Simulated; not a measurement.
# RbZn4As3, r2SCAN: a self-consistent calculation at fixed positions

Program: an electronic-structure code (development build), plane waves with its own PAW datasets. The cell is disordered. It was generated, and needn't be a real material.

## Input

Lengths are in Å, energies in eV and positions fractional. Keys for the starting density, mixing and convergence are left out.

```yaml
crystal:
  lattice:
    - [5.505618, 3.269312, -0.490061]
    - [-0.765782, 4.933687, -0.520031]
    - [-0.352906, 0.564748, 6.602283]
  atoms:
    - { symbol: Rb, position: [0.020006, 0.544618, 0.046198] }
    - { symbol: Zn, position: [0.566089, 0.367513, 0.986204] }
    - { symbol: Zn, position: [0.386376, 0.891569, 0.123852] }
    - { symbol: Zn, position: [0.649973, 0.594839, 0.444219] }
    - { symbol: Zn, position: [0.675518, 0.983579, 0.707838] }
    - { symbol: As, position: [0.298569, 0.243166, 0.477065] }
    - { symbol: As, position: [0.104066, 0.923293, 0.648332] }
    - { symbol: As, position: [0.724818, 0.065207, 0.328669] }
kpoints:
  mp_grid: { grid: [3, 4, 3], shift: [0.0, 0.0, 0.0] }
magnetization:
  spin_polarized: false
scf:
  occupations: { method: fermi_dirac }
  lower_state_search: "off"
hamiltonian:
  pseudopotentials: { kind: paw }
  xc: r2scan
basis:
  ecutwfc: 500
```

## Result

- Free energy: -31171.9277 eV per cell, -3896.4910 eV per atom (its zero depends on the PAW datasets)
- Energy extrapolated to zero smearing: -31171.8707 eV per cell
- Valence electrons: 102
- k-points at the start of the run: 19
- Spin: not polarised

Electrons near each atom are the smooth valence density's integral over a sphere (radii in Å: Rb 1.40, Zn 1.40, As 1.40). The spheres may overlap, only waves up to 11 Å⁻¹ are summed, and the values aren't ionic charges.

| Atom | Electrons |
|---|---|
| Rb 1 | 7.50 |
| Zn 2 | 11.06 |
| Zn 3 | 11.05 |
| Zn 4 | 11.05 |
| Zn 5 | 11.20 |
| As 6 | 13.81 |
| As 7 | 13.73 |
| As 8 | 13.98 |

Long-wave Fourier components of the smooth valence density, as its integral over the cell times exp(-iG·r), in electrons:

| h k l | d, Å | Re | Im |
|---|---|---|---|
| 0 0 1 | 6.614 | -15.4 | -4.98 |
| 1 0 0 | 5.928 | -17.6 | 7.02 |
| 0 1 0 | 4.647 | 19.8 | -4.23 |
| 1 0 -1 | 4.601 | -7.33 | -11.6 |
| 1 1 0 | 4.596 | 0.05 | 8.14 |
| 1 0 1 | 4.249 | 0.46 | 9.36 |
| 1 1 -1 | 3.852 | 12.1 | -7.56 |
| 0 1 1 | 3.838 | -16.6 | 10.2 |
| 0 1 -1 | 3.768 | -8.72 | -2.51 |
| 1 1 1 | 3.702 | 1.34 | 5.24 |
| 0 0 2 | 3.307 | 13.0 | -6.84 |
| 1 -1 0 | 3.128 | 3.30 | -8.04 |
| 2 1 0 | 3.082 | -12.0 | 9.46 |
| 1 0 -2 | 2.991 | 9.26 | -3.10 |

This state isn't known to be the ground state.
